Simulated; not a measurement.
# Bi2Te6In3, a composed functional: a self-consistent calculation at fixed positions

Program: an electronic-structure code (development build), plane waves with its own PAW datasets. The cell is a known structure type with other elements put in, then strained and with its atoms displaced. It was generated, and needn't be a real material.

## Input

Lengths are in Å, energies in eV and positions fractional. Keys for the starting density, mixing and convergence are left out.

```yaml
crystal:
  lattice:
    - [2.120028, 3.6922, 0.02087]
    - [-2.123964, 3.694472, 0.005138]
    - [0.077291, -2.389701, 20.132645]
  atoms:
    - { symbol: Bi, position: [0.006794, 0.026709, 0.003169] }
    - { symbol: Te, position: [0.069755, 0.087385, 0.259044] }
    - { symbol: Te, position: [0.364893, 0.386029, 0.093894] }
    - { symbol: Te, position: [0.651268, 0.627658, 0.915524] }
    - { symbol: Bi, position: [0.302779, 0.265027, 0.82392] }
    - { symbol: Te, position: [0.891798, 0.937165, 0.737407] }
    - { symbol: Te, position: [0.795241, 0.814286, 0.431722] }
    - { symbol: In, position: [0.752453, 0.727289, 0.172129] }
    - { symbol: In, position: [0.450885, 0.460162, 0.350827] }
    - { symbol: Te, position: [0.232593, 0.203776, 0.555293] }
    - { symbol: In, position: [0.547728, 0.572747, 0.647951] }
kpoints:
  mp_grid: { grid: [5, 5, 1], shift: [0.5, 0.5, 0.5] }
magnetization:
  spin_polarized: false
scf:
  occupations: { method: gaussian, width: 0.016 }
  lower_state_search: "off"
hamiltonian:
  pseudopotentials: { kind: paw }
  xc: { exchange: r2scan, correlation: pbesol }
basis:
  ecutwfc: 500
```

## Result

- Free energy: -83741.4304 eV per cell, -7612.8573 eV per atom (its zero depends on the PAW datasets)
- Energy extrapolated to zero smearing: -83741.4299 eV per cell
- Valence electrons: 165
- k-points at the start of the run: 13
- Spin: not polarised

Electrons near each atom are the smooth valence density's integral over a sphere (radii in Å: Bi 1.40, Te 1.40, In 1.40). The spheres may overlap, only waves up to 11 Å⁻¹ are summed, and the values aren't ionic charges.

| Atom | Electrons |
|---|---|
| Bi 1 | 12.83 |
| Te 2 | 14.19 |
| Te 3 | 14.24 |
| Te 4 | 14.22 |
| Bi 5 | 12.84 |
| Te 6 | 14.19 |
| Te 7 | 14.09 |
| In 8 | 11.46 |
| In 9 | 11.33 |
| Te 10 | 14.03 |
| In 11 | 11.32 |

Long-wave Fourier components of the smooth valence density, as its integral over the cell times exp(-iG·r), in electrons:

| h k l | d, Å | Re | Im |
|---|---|---|---|
| 0 0 1 | 20.140 | 7.45 | -0.49 |
| 0 0 2 | 10.070 | -3.61 | 0.73 |
| 0 0 3 | 6.713 | 1.79 | -2.45 |
| 0 0 4 | 5.035 | -3.51 | 0.39 |
| 0 0 5 | 4.028 | 3.30 | 3.73 |
| 1 1 -1 | 3.685 | 6.69 | 0.25 |
| 0 1 0 | 3.674 | 1.88 | -1.86 |
| 1 0 0 | 3.674 | -1.08 | 1.91 |
| 1 1 0 | 3.669 | -3.48 | 2.79 |
| 0 1 -1 | 3.656 | -4.63 | -2.61 |
| 1 0 -1 | 3.647 | 2.38 | 5.47 |
| 1 0 1 | 3.582 | 0.42 | -3.52 |
| 1 1 -2 | 3.582 | -9.75 | -2.57 |
| 0 1 1 | 3.574 | -2.43 | 0.15 |

This state isn't known to be the ground state.
